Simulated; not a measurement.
# Sn3BGd4Ni4, BLYP: a self-consistent calculation at fixed positions

Program: an electronic-structure code (development build), plane waves with its own PAW datasets. The cell is a crystal's, with a point defect. It was generated, and needn't be a real material.

## Input

Lengths are in Å, energies in eV and positions fractional. Keys for the starting density, mixing and convergence are left out.

```yaml
crystal:
  lattice:
    - [7.115678, 0.001321, 0.000912]
    - [0.000818, 4.404109, -0.001214]
    - [0.000969, -0.002083, 7.550582]
  atoms:
    - { symbol: Sn, position: [0.24777, 0.204432, 0.449194] }
    - { symbol: Sn, position: [0.204823, 0.674824, 0.918793] }
    - { symbol: B, position: [0.767502, 0.268339, 0.095313] }
    - { symbol: Sn, position: [0.680826, 0.747562, 0.624415] }
    - { symbol: Gd, position: [0.999664, 0.233487, 0.701552] }
    - { symbol: Gd, position: [0.506909, 0.814452, 0.237335] }
    - { symbol: Gd, position: [0.520861, 0.261327, 0.810881] }
    - { symbol: Gd, position: [0.970881, 0.790922, 0.313749] }
    - { symbol: Ni, position: [0.137499, 0.339607, 0.10461] }
    - { symbol: Ni, position: [0.333788, 0.75464, 0.563707] }
    - { symbol: Ni, position: [0.692068, 0.264951, 0.442612] }
    - { symbol: Ni, position: [0.817995, 0.742614, 0.955639] }
kpoints:
  mp_grid: { grid: [3, 4, 3], shift: [0.0, 0.5, 0.0] }
magnetization:
  spin_polarized: false
scf:
  occupations: { method: fermi_dirac }
  lower_state_search: "off"
hamiltonian:
  pseudopotentials: { kind: paw }
  xc: blyp
basis:
  ecutwfc: 420
```

## Result

- Free energy: -79058.7386 eV per cell, -6588.2282 eV per atom (its zero depends on the PAW datasets)
- Energy extrapolated to zero smearing: -79057.9806 eV per cell
- Valence electrons: 189
- k-points at the start of the run: 18
- Spin: not polarised

Electrons near each atom are the smooth valence density's integral over a sphere (radii in Å: Sn 1.40, B 1.15, Gd 1.40, Ni 1.38). The spheres may overlap, only waves up to 11 Å⁻¹ are summed, and the values aren't ionic charges.

| Atom | Electrons |
|---|---|
| Sn 1 | 12.76 |
| Sn 2 | 12.73 |
| B 3 | 2.32 |
| Sn 4 | 12.70 |
| Gd 5 | 16.04 |
| Gd 6 | 15.91 |
| Gd 7 | 16.00 |
| Gd 8 | 15.96 |
| Ni 9 | 17.85 |
| Ni 10 | 17.92 |
| Ni 11 | 17.61 |
| Ni 12 | 17.49 |

Long-wave Fourier components of the smooth valence density, as its integral over the cell times exp(-iG·r), in electrons:

| h k l | d, Å | Re | Im |
|---|---|---|---|
| 0 0 1 | 7.551 | -13.4 | 3.93 |
| 1 0 0 | 7.116 | 2.10 | -1.05 |
| 1 0 1 | 5.179 | 13.9 | -7.22 |
| 1 0 -1 | 5.178 | 21.3 | 4.76 |
| 0 1 0 | 4.404 | -3.14 | 8.77 |
| 0 1 -1 | 3.805 | -22.3 | 13.0 |
| 0 1 1 | 3.803 | -6.47 | 2.73 |
| 0 0 2 | 3.775 | 11.7 | 3.66 |
| 1 1 0 | 3.745 | -11.3 | -0.35 |
| 1 -1 0 | 3.744 | -0.59 | 11.6 |
| 2 0 0 | 3.558 | -8.61 | -12.4 |
| 1 1 -1 | 3.356 | -28.7 | 8.04 |
| 1 -1 1 | 3.355 | 15.5 | 2.81 |
| 1 1 1 | 3.355 | -26.6 | 31.4 |

This state isn't known to be the ground state.
